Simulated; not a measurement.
# Ba2V2Na2H6, r2SCAN: a self-consistent calculation at fixed positions

Program: an electronic-structure code (development build), plane waves with its own PAW datasets. The cell is a known structure type with other elements put in, at an estimated volume. It was generated, and needn't be a real material.

## Input

Lengths are in Å, energies in eV and positions fractional. Keys for the starting density, mixing and convergence are left out.

```yaml
crystal:
  lattice:
    - [3.0613399, 5.30239524, 0.0]
    - [-3.0613399, 5.30239524, 0.0]
    - [0.0, 0.0, 6.13584108]
  atoms:
    - { symbol: Ba, position: [0.6667, 0.6666, 0.25] }
    - { symbol: Ba, position: [0.3334, 0.3333, 0.75] }
    - { symbol: V, position: [0.3333, 0.3334, 0.25] }
    - { symbol: V, position: [0.6666, 0.6667, 0.75] }
    - { symbol: Na, position: [0.0, 0.0, 0.0] }
    - { symbol: Na, position: [0.0, 0.0, 0.5] }
    - { symbol: H, position: [0.1563, 0.1562, 0.25] }
    - { symbol: H, position: [0.8438, 0.3125, 0.75] }
    - { symbol: H, position: [0.6875, 0.1563, 0.25] }
    - { symbol: H, position: [0.8437, 0.8438, 0.75] }
    - { symbol: H, position: [0.1562, 0.6875, 0.25] }
    - { symbol: H, position: [0.3125, 0.8437, 0.75] }
kpoints:
  mp_grid: { grid: [4, 4, 3], shift: [0.0, 0.0, 0.0] }
magnetization:
  spin_polarized: false
scf:
  occupations: { method: fermi_dirac }
  lower_state_search: "off"
hamiltonian:
  pseudopotentials: { kind: paw }
  xc: r2scan
basis:
  ecutwfc: 500
```

## Result

- Free energy: -20833.3973 eV per cell, -1736.1164 eV per atom (its zero depends on the PAW datasets)
- Energy extrapolated to zero smearing: -20833.1506 eV per cell
- Valence electrons: 70
- k-points at the start of the run: 20
- Spin: not polarised

Electrons near each atom are the smooth valence density's integral over a sphere (radii in Å: Ba 1.40, V 1.40, Na 1.40, H 0.66). The spheres may overlap, only waves up to 11 Å⁻¹ are summed, and the values aren't ionic charges.

| Atom | Electrons |
|---|---|
| Ba 1 | 7.42 |
| Ba 2 | 7.42 |
| V 3 | 11.95 |
| V 4 | 11.95 |
| Na 5 | 8.33 |
| Na 6 | 8.33 |
| H 7 | 0.65 |
| H 8 | 0.65 |
| H 9 | 0.65 |
| H 10 | 0.65 |
| H 11 | 0.65 |
| H 12 | 0.65 |

Long-wave Fourier components of the smooth valence density, as its integral over the cell times exp(-iG·r), in electrons:

| h k l | d, Å | Re | Im |
|---|---|---|---|
| 0 1 0 | 5.302 | -0.65 | 0.00 |
| 1 0 0 | 5.302 | -0.65 | 0.00 |
| 1 1 0 | 5.302 | -0.64 | 0.00 |
| 0 1 1 | 4.012 | -9.42 | 0.01 |
| 0 1 -1 | 4.012 | 9.42 | -0.01 |
| 1 0 1 | 4.012 | -9.42 | -0.01 |
| 1 0 -1 | 4.012 | 9.42 | 0.01 |
| 1 1 1 | 4.012 | 9.42 | 0.00 |
| 1 1 -1 | 4.012 | -9.42 | 0.00 |
| 0 0 2 | 3.068 | -14.5 | 0.00 |
| 1 -1 0 | 3.061 | 35.9 | 0.01 |
| 1 2 0 | 3.061 | 35.9 | 0.00 |
| 2 1 0 | 3.061 | 35.9 | 0.00 |
| 0 1 2 | 2.655 | 21.7 | 0.00 |

This state isn't known to be the ground state.
